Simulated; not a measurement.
# SCNH5, a composed functional: a self-consistent calculation at fixed positions

Program: an electronic-structure code (development build), plane waves with its own PAW datasets. The system is an isolated atom, molecule or cluster in a periodic box.

## Input

Lengths are in Å, energies in eV and positions fractional. Keys for the starting density, mixing and convergence are left out.

```yaml
crystal:
  lattice:
    - [13.577352, 0.0, 0.0]
    - [0.0, 12.050571, 0.0]
    - [0.0, 0.0, 13.722031]
  atoms:
    - { symbol: S, position: [0.448145824, 0.538684909, 0.475042061] }
    - { symbol: C, position: [0.574439112, 0.494595626, 0.451463266] }
    - { symbol: "N", position: [0.448956499, 0.523057347, 0.601485489] }
    - { symbol: H, position: [0.619968612, 0.571819459, 0.462325228] }
    - { symbol: H, position: [0.581389936, 0.467997543, 0.376024499] }
    - { symbol: H, position: [0.59961951, 0.428180541, 0.495477465] }
    - { symbol: H, position: [0.380031388, 0.516555955, 0.623975501] }
    - { symbol: H, position: [0.487400909, 0.447641212, 0.615253301] }
kpoints:
  mp_grid: { grid: [1, 1, 1], shift: [0, 0, 0] }
magnetization:
  spin_polarized: false
scf:
  occupations: { method: fermi_dirac }
hamiltonian:
  pseudopotentials: { kind: paw }
  xc:
    exchange: pbe
    correlation: pbe
    exx: [{ coeff: 0.218, omega: 0.562 }, { coeff: 0.043 }]
basis:
  ecutwfc: 420
```

## Result

- Free energy: -1616.9124 eV per cell, -202.1140 eV per atom (its zero depends on the PAW datasets)
- Valence electrons: 20
- k-points at the start of the run: 1
- Spin: not polarised

Electrons near each atom are the smooth valence density's integral over a sphere (radii in Å: S 1.32, C 1.06, N 1.02, H 0.66). The spheres may overlap, only waves up to 11 Å⁻¹ are summed, and the values aren't ionic charges.

| Atom | Electrons |
|---|---|
| S 1 | 5.74 |
| C 2 | 4.50 |
| N 3 | 5.34 |
| H 4 | 0.83 |
| H 5 | 0.87 |
| H 6 | 0.91 |
| H 7 | 1.02 |
| H 8 | 0.88 |

Long-wave Fourier components of the smooth valence density, as its integral over the cell times exp(-iG·r), in electrons:

| h k l | d, Å | Re | Im |
|---|---|---|---|
| 0 0 1 | 13.722 | -17.4 | 1.20 |
| 1 0 0 | 13.577 | -17.7 | -0.73 |
| 0 1 0 | 12.051 | -18.7 | 1.68 |
| 1 0 1 | 9.651 | 17.4 | -0.84 |
| 1 0 -1 | 9.651 | 13.3 | 1.64 |
| 0 1 1 | 9.055 | 16.0 | -2.72 |
| 0 1 -1 | 9.055 | 16.5 | -0.32 |
| 1 1 0 | 9.013 | 17.3 | -0.81 |
| 1 -1 0 | 9.013 | 15.8 | 2.20 |
| 1 1 1 | 7.533 | -16.8 | 2.27 |
| 1 1 -1 | 7.533 | -13.3 | -0.31 |
| 1 -1 1 | 7.533 | -15.9 | -0.59 |
| 1 -1 -1 | 7.533 | -11.5 | -2.90 |
| 0 0 2 | 6.861 | 11.1 | -1.10 |

This state isn't known to be the ground state.
